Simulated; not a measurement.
# CaF6Pd, PBE with spin-orbit coupling: a self-consistent calculation at fixed positions

Program: an electronic-structure code (development build), plane waves with its own PAW datasets. The cell matches entry 1537399 of the Crystallography Open Database, at 1.001 times its volume per atom.

## Input

Lengths are in Å, energies in eV and positions fractional. Keys for the starting density, mixing and convergence are left out.

```yaml
crystal:
  lattice:
    - [2.595922, 4.496268, 0.0]
    - [-2.595922, 4.496268, 0.0]
    - [-2.595922, 1.498753, 4.865059]
  atoms:
    - { symbol: Ca, position: [0.5, 0.0, 0.5] }
    - { symbol: F, position: [0.249, 0.846, 0.79] }
    - { symbol: F, position: [0.905, 0.459, 0.79] }
    - { symbol: F, position: [0.636, 0.115, 0.79] }
    - { symbol: F, position: [0.751, 0.154, 0.21] }
    - { symbol: F, position: [0.095, 0.541, 0.21] }
    - { symbol: F, position: [0.364, 0.885, 0.21] }
    - { symbol: Pd, position: [0.0, 0.0, 0.0], spin: 1, spin_axis: [-0.45428, 0.26228, 0.85137] }
kpoints:
  mp_grid: { grid: [4, 5, 4], shift: [0.5, 0.0, 0.0] }
magnetization:
  noncollinear: true
  spin_orbit: true
scf:
  occupations: { method: fermi_dirac }
hamiltonian:
  pseudopotentials: { kind: paw_fr }
  xc: pbe
basis:
  ecutwfc: 420
```

## Result

- Free energy: -13643.5459 eV per cell, -1705.4432 eV per atom (its zero depends on the PAW datasets)
- Energy extrapolated to zero smearing: -13643.5458 eV per cell
- Valence electrons: 70
- k-points at the start of the run: 40
- Spin: spinor wavefunctions, with every site's spin moment under 0.01 μB

Electrons near each atom are the smooth valence density's integral over a sphere (radii in Å: Ca 1.40, F 0.96, Pd 1.40). The spheres may overlap, only waves up to 11 Å⁻¹ are summed, and the values aren't ionic charges.

| Atom | Electrons |
|---|---|
| Ca 1 | 8.63 |
| F 2 | 6.72 |
| F 3 | 6.72 |
| F 4 | 6.72 |
| F 5 | 6.72 |
| F 6 | 6.72 |
| F 7 | 6.72 |
| Pd 8 | 18.30 |

Long-wave Fourier components of the smooth valence density, as its integral over the cell times exp(-iG·r), in electrons:

| h k l | d, Å | Re | Im |
|---|---|---|---|
| 0 0 1 | 4.865 | 16.7 | 0.00 |
| 1 1 0 | 4.297 | 9.00 | 0.00 |
| 0 1 1 | 4.297 | 9.00 | 0.00 |
| 1 0 0 | 4.297 | 9.00 | 0.00 |
| 0 1 0 | 3.828 | 24.0 | 0.00 |
| 1 0 -1 | 3.828 | 24.0 | 0.00 |
| 1 1 1 | 3.828 | 24.0 | 0.00 |
| 1 1 -1 | 2.833 | 13.3 | 0.00 |
| 0 1 2 | 2.833 | 13.3 | 0.00 |
| 1 0 1 | 2.833 | 13.3 | 0.00 |
| 1 -1 -1 | 2.596 | 0.70 | 0.00 |
| 1 2 1 | 2.596 | 0.70 | 0.00 |
| 2 1 0 | 2.596 | 0.70 | 0.00 |
| 0 1 -1 | 2.448 | 4.68 | 0.00 |

This state isn't known to be the ground state.
